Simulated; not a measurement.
# Pd2Ga4Se4, PBE: a self-consistent calculation at fixed positions

Program: an electronic-structure code (development build), plane waves with its own PAW datasets. The cell is a known structure type with other elements put in, then strained and with its atoms displaced. It was generated, and needn't be a real material.

## Input

Lengths are in Å, energies in eV and positions fractional. Keys for the starting density, mixing and convergence are left out.

```yaml
crystal:
  lattice:
    - [0.005007, 6.843771, -0.000854]
    - [6.828792, 0.005007, 0.009682]
    - [3.409752, 3.425019, -5.029131]
  atoms:
    - { symbol: Pd, position: [0.001722, 0.021586, 0.964696] }
    - { symbol: Pd, position: [0.777991, 0.267591, 0.4666] }
    - { symbol: Ga, position: [0.592014, 0.403026, 0.197608] }
    - { symbol: Ga, position: [0.169322, 0.464548, 0.679702] }
    - { symbol: Ga, position: [0.201109, 0.419194, 0.179747] }
    - { symbol: Ga, position: [0.14933, 0.84188, 0.705407] }
    - { symbol: Se, position: [0.959745, 0.665893, 0.674524] }
    - { symbol: Se, position: [0.406793, 0.633934, 0.152311] }
    - { symbol: Se, position: [0.3943, 0.669483, 0.650988] }
    - { symbol: Se, position: [0.419671, 0.194318, 0.154905] }
kpoints:
  mp_grid: { grid: [3, 3, 4], shift: [0.0, 0.0, 0.5] }
magnetization:
  spin_polarized: false
scf:
  occupations: { method: fermi_dirac }
  lower_state_search: "off"
hamiltonian:
  pseudopotentials: { kind: paw }
  xc: pbe
basis:
  ecutwfc: 420
```

## Result

- Free energy: -50942.3950 eV per cell, -5094.2395 eV per atom (its zero depends on the PAW datasets)
- Energy extrapolated to zero smearing: -50942.3898 eV per cell
- Valence electrons: 152
- k-points at the start of the run: 18
- Spin: not polarised

Electrons near each atom are the smooth valence density's integral over a sphere (radii in Å: Pd 1.40, Ga 1.40, Se 1.40). The spheres may overlap, only waves up to 11 Å⁻¹ are summed, and the values aren't ionic charges.

| Atom | Electrons |
|---|---|
| Pd 1 | 17.10 |
| Pd 2 | 17.11 |
| Ga 3 | 12.92 |
| Ga 4 | 13.29 |
| Ga 5 | 13.17 |
| Ga 6 | 13.25 |
| Se 7 | 15.95 |
| Se 8 | 15.93 |
| Se 9 | 15.83 |
| Se 10 | 15.51 |

Long-wave Fourier components of the smooth valence density, as its integral over the cell times exp(-iG·r), in electrons:

| h k l | d, Å | Re | Im |
|---|---|---|---|
| 1 0 1 | 5.660 | 2.42 | 27.3 |
| 1 0 0 | 5.659 | 3.16 | -28.4 |
| 0 1 0 | 5.659 | -29.0 | -1.05 |
| 0 1 1 | 5.644 | -27.0 | 2.41 |
| 0 0 1 | 5.034 | 1.83 | 1.14 |
| 1 1 1 | 4.838 | -1.44 | 3.82 |
| 1 -1 0 | 4.830 | -2.54 | 4.01 |
| 1 1 0 | 3.491 | 36.3 | 17.6 |
| 1 -1 1 | 3.489 | 34.7 | -13.5 |
| 1 1 2 | 3.485 | 36.8 | -15.8 |
| 1 -1 -1 | 3.481 | 33.1 | 11.4 |
| 2 0 1 | 3.422 | 31.8 | 2.71 |
| 0 2 1 | 3.414 | 32.1 | -4.36 |
| 0 1 -1 | 3.015 | 47.5 | -13.7 |

This state isn't known to be the ground state.
